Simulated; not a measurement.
# CH4, PBE: a self-consistent calculation at fixed positions

Program: an electronic-structure code (development build), plane waves with its own PAW datasets. The system is an isolated atom, molecule or cluster in a periodic box.

## Input

Lengths are in Å, energies in eV and positions fractional. Keys for the starting density, mixing and convergence are left out.

```yaml
crystal:
  lattice:
    - [12.922167, 0.0, 0.0]
    - [0.0, 13.103972, 0.0]
    - [0.0, 0.0, 12.966842]
  atoms:
    - { symbol: C, position: [0.477534086, 0.506346409, 0.518297046] }
    - { symbol: H, position: [0.441112432, 0.434992422, 0.534517806] }
    - { symbol: H, position: [0.558887568, 0.501119914, 0.548629304] }
    - { symbol: H, position: [0.44349939, 0.565007578, 0.560407332] }
    - { symbol: H, position: [0.484527704, 0.522593239, 0.439592668] }
kpoints:
  mp_grid: { grid: [1, 1, 1], shift: [0.0, 0.0, 0.0] }
magnetization:
  spin_polarized: false
scf:
  occupations: { method: fixed }
  lower_state_search: "off"
hamiltonian:
  pseudopotentials: { kind: paw }
  xc: pbe
basis:
  ecutwfc: 420
```

## Result

- Free energy: -315.5587 eV per cell, -63.1117 eV per atom (its zero depends on the PAW datasets)
- Valence electrons: 8
- k-points at the start of the run: 1
- Spin: not polarised

Electrons near each atom are the smooth valence density's integral over a sphere (radii in Å: C 1.06, H 0.66). The spheres may overlap, only waves up to 11 Å⁻¹ are summed, and the values aren't ionic charges.

| Atom | Electrons |
|---|---|
| C 1 | 4.69 |
| H 2 | 0.90 |
| H 3 | 0.83 |
| H 4 | 0.94 |
| H 5 | 0.93 |

Long-wave Fourier components of the smooth valence density, as its integral over the cell times exp(-iG·r), in electrons:

| h k l | d, Å | Re | Im |
|---|---|---|---|
| 0 1 0 | 13.104 | -7.63 | 0.30 |
| 0 0 1 | 12.967 | -7.57 | 0.95 |
| 1 0 0 | 12.922 | -7.56 | -0.98 |
| 0 1 1 | 9.217 | 7.19 | -1.15 |
| 0 1 -1 | 9.217 | 7.25 | 0.62 |
| 1 1 0 | 9.201 | 7.24 | 0.62 |
| 1 -1 0 | 9.201 | 7.19 | 1.19 |
| 1 0 1 | 9.153 | 7.27 | 0.06 |
| 1 0 -1 | 9.153 | 7.04 | 1.80 |
| 1 1 1 | 7.504 | -6.93 | 0.22 |
| 1 1 -1 | 7.504 | -6.78 | -1.43 |
| 1 -1 1 | 7.504 | -6.94 | -0.32 |
| 1 -1 -1 | 7.504 | -6.68 | -1.92 |
| 0 2 0 | 6.552 | 6.63 | -0.55 |

This state isn't known to be the ground state.
